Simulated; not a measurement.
# Ag2YIn, HSE06 with spin-orbit coupling: a self-consistent calculation at fixed positions

Program: an electronic-structure code (development build), plane waves with its own PAW datasets. The cell is strained, with displaced atoms. It was generated, and needn't be a real material.

## Input

Lengths are in Å, energies in eV and positions fractional. Keys for the starting density, mixing and convergence are left out.

```yaml
crystal:
  lattice:
    - [0.126997, 3.585343, 3.589324]
    - [3.459929, 0.068982, 3.647339]
    - [3.387217, 3.570646, 0.141695]
  atoms:
    - { symbol: Ag, position: [0.228088, 0.238974, 0.236339] }
    - { symbol: Ag, position: [0.742904, 0.7604, 0.763764] }
    - { symbol: "Y", position: [0.544243, 0.486546, 0.512778] }
    - { symbol: In, position: [0.019535, 0.014527, 0.968626] }
kpoints:
  mp_grid: { grid: [3, 3, 3], shift: [0, 0, 0] }
magnetization:
  noncollinear: true
  spin_orbit: true
scf:
  occupations: { method: fermi_dirac }
hamiltonian:
  pseudopotentials: { kind: paw_fr }
  xc: hse06
basis:
  ecutwfc: 420
```

## Result

The hybrid ran on the mesh above. Its free energy and density were then corrected to a 5×5×5 mesh, by adding the change that a PBE run showed between the two meshes.

- Free energy: -24636.9868 eV per cell, -6159.2467 eV per atom (its zero depends on the PAW datasets)
- Valence electrons: 62
- k-points at the start of the run: 14
- Spin: spinor wavefunctions, with every site's spin moment under 0.01 μB

Electrons near each atom are the smooth valence density's integral over a sphere (radii in Å: Ag 1.40, Y 1.40, In 1.40). The spheres may overlap, only waves up to 11 Å⁻¹ are summed, and the values aren't ionic charges.

| Atom | Electrons |
|---|---|
| Ag 1 | 18.21 |
| Ag 2 | 18.17 |
| Y 3 | 8.88 |
| In 4 | 11.49 |

Long-wave Fourier components of the smooth valence density, as the integral over the cell of the density times exp(-iG·r), in electrons:

| h k l | d, Å | Re | Im |
|---|---|---|---|
| 1 1 1 | 4.149 | -3.26 | 1.21 |
| 0 1 0 | 4.044 | 4.50 | -1.44 |
| 1 0 0 | 3.947 | 4.07 | 0.88 |
| 0 0 1 | 3.929 | 4.90 | 2.37 |
| 1 0 1 | 3.542 | -13.4 | -4.10 |
| 1 1 0 | 3.542 | -13.3 | -5.64 |
| 0 1 1 | 3.356 | -12.9 | 0.87 |
| 2 1 1 | 2.534 | 30.7 | 0.84 |
| 1 2 1 | 2.509 | 31.1 | 0.53 |
| 0 1 -1 | 2.477 | 31.4 | -1.07 |
| 1 1 2 | 2.454 | 30.1 | 1.60 |
| 1 -1 0 | 2.418 | 30.5 | 0.32 |
| 1 0 -1 | 2.369 | 29.7 | -0.71 |
| 2 2 1 | 2.178 | 7.81 | 1.38 |

This state isn't known to be the ground state.
